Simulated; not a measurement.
# BrYGa4Bi2, PBE: a self-consistent calculation at fixed positions

Program: an electronic-structure code (development build), plane waves with its own PAW datasets. The cell is a known structure type with other elements put in, at an estimated volume. It was generated, and needn't be a real material.

## Input

Lengths are in Å, energies in eV and positions fractional. Keys for the starting density, mixing and convergence are left out.

```yaml
crystal:
  lattice:
    - [4.273322, 0.0, 0.0]
    - [0.0, 4.273322, 0.0]
    - [0.0, 0.0, 10.102185]
  atoms:
    - { symbol: Br, position: [0.0, 0.0, 0.5] }
    - { symbol: "Y", position: [0.0, 0.0, 0.0] }
    - { symbol: Ga, position: [0.5, 0.0, 0.85] }
    - { symbol: Ga, position: [0.0, 0.5, 0.85] }
    - { symbol: Ga, position: [0.5, 0.0, 0.15] }
    - { symbol: Ga, position: [0.0, 0.5, 0.15] }
    - { symbol: Bi, position: [0.5, 0.5, 0.728] }
    - { symbol: Bi, position: [0.5, 0.5, 0.272] }
kpoints:
  mp_grid: { grid: [4, 4, 2], shift: [0.5, 0.5, 0.5] }
magnetization:
  spin_polarized: false
scf:
  occupations: { method: fermi_dirac, width: 0.0857 }
  lower_state_search: "off"
hamiltonian:
  pseudopotentials: { kind: paw }
  xc: pbe
basis:
  ecutwfc: 420
```

## Result

- Free energy: -46550.2862 eV per cell, -5818.7858 eV per atom (its zero depends on the PAW datasets)
- Energy extrapolated to zero smearing: -46550.2547 eV per cell
- Valence electrons: 100
- k-points at the start of the run: 3
- Spin: not polarised

Electrons near each atom are the smooth valence density's integral over a sphere (radii in Å: Br 1.40, Y 1.40, Ga 1.40, Bi 1.40). The spheres may overlap, only waves up to 11 Å⁻¹ are summed, and the values aren't ionic charges.

| Atom | Electrons |
|---|---|
| Br 1 | 6.00 |
| Y 2 | 9.62 |
| Ga 3 | 12.51 |
| Ga 4 | 12.51 |
| Ga 5 | 12.51 |
| Ga 6 | 12.51 |
| Bi 7 | 13.15 |
| Bi 8 | 13.15 |

Long-wave Fourier components of the smooth valence density, as its integral over the cell times exp(-iG·r), in electrons:

| h k l | d, Å | Re | Im |
|---|---|---|---|
| 0 0 1 | 10.102 | 29.1 | 0.00 |
| 0 0 2 | 5.051 | -22.5 | 0.00 |
| 0 1 0 | 4.273 | -8.98 | 0.00 |
| 1 0 0 | 4.273 | -8.98 | 0.00 |
| 0 1 1 | 3.936 | 5.45 | 0.00 |
| 0 1 -1 | 3.936 | 5.45 | 0.00 |
| 1 0 1 | 3.936 | 5.45 | 0.00 |
| 1 0 -1 | 3.936 | 5.45 | 0.00 |
| 0 0 3 | 3.367 | -27.2 | 0.00 |
| 0 1 2 | 3.262 | 25.6 | 0.00 |
| 0 1 -2 | 3.262 | 25.6 | 0.00 |
| 1 0 2 | 3.262 | 25.6 | 0.00 |
| 1 0 -2 | 3.262 | 25.6 | 0.00 |
| 1 1 0 | 3.022 | -12.3 | 0.00 |

This state isn't known to be the ground state.
